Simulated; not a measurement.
# Pb3Sr, r2SCAN: a self-consistent calculation at fixed positions

Program: an electronic-structure code (development build), plane waves with its own PAW datasets. The cell is strained, with displaced atoms. It was generated, and needn't be a real material.

## Input

Lengths are in Å, energies in eV and positions fractional. Keys for the starting density, mixing and convergence are left out.

```yaml
crystal:
  lattice:
    - [4.830041, 0.040029, -0.009173]
    - [0.040029, 4.836291, 0.022939]
    - [-0.009303, 0.023263, 5.007596]
  atoms:
    - { symbol: Pb, position: [0.485703, 0.479492, 0.001414] }
    - { symbol: Pb, position: [0.98616, 0.561579, 0.431594] }
    - { symbol: Pb, position: [0.512248, 0.976186, 0.488258] }
    - { symbol: Sr, position: [0.983308, 0.026667, 0.985083] }
kpoints:
  mp_grid: { grid: [4, 4, 4], shift: [0.5, 0.0, 0.0] }
magnetization:
  spin_polarized: false
scf:
  occupations: { method: cold, width: 0.1687 }
  lower_state_search: "off"
hamiltonian:
  pseudopotentials: { kind: paw }
  xc: r2scan
basis:
  ecutwfc: 500
```

## Result

- Free energy: -39319.0405 eV per cell, -9829.7601 eV per atom (its zero depends on the PAW datasets)
- Energy extrapolated to zero smearing: -39319.0416 eV per cell
- Valence electrons: 52
- k-points at the start of the run: 32
- Spin: not polarised

Electrons near each atom are the smooth valence density's integral over a sphere (radii in Å: Pb 1.40, Sr 1.40). The spheres may overlap, only waves up to 11 Å⁻¹ are summed, and the values aren't ionic charges.

| Atom | Electrons |
|---|---|
| Pb 1 | 12.08 |
| Pb 2 | 12.11 |
| Pb 3 | 12.08 |
| Sr 4 | 8.10 |

Long-wave Fourier components of the smooth valence density, as the integral over the cell of the density times exp(-iG·r), in electrons:

| h k l | d, Å | Re | Im |
|---|---|---|---|
| 0 0 1 | 5.007 | -2.76 | -4.78 |
| 0 1 0 | 4.836 | -3.05 | 3.09 |
| 1 0 0 | 4.830 | -3.70 | 1.52 |
| 0 1 1 | 3.495 | -3.02 | -2.99 |
| 1 0 -1 | 3.483 | -2.85 | 0.85 |
| 1 0 1 | 3.470 | -2.24 | -3.93 |
| 0 1 -1 | 3.462 | -6.04 | -9.45 |
| 1 1 0 | 3.446 | -3.09 | 3.43 |
| 1 -1 0 | 3.389 | -2.33 | -0.88 |
| 1 1 1 | 2.844 | 25.2 | 3.55 |
| 1 1 -1 | 2.833 | 23.3 | -3.78 |
| 1 -1 -1 | 2.819 | 24.8 | -1.22 |
| 1 -1 1 | 2.795 | 21.9 | 5.55 |
| 0 0 2 | 2.504 | 19.5 | 5.94 |

This state isn't known to be the ground state.
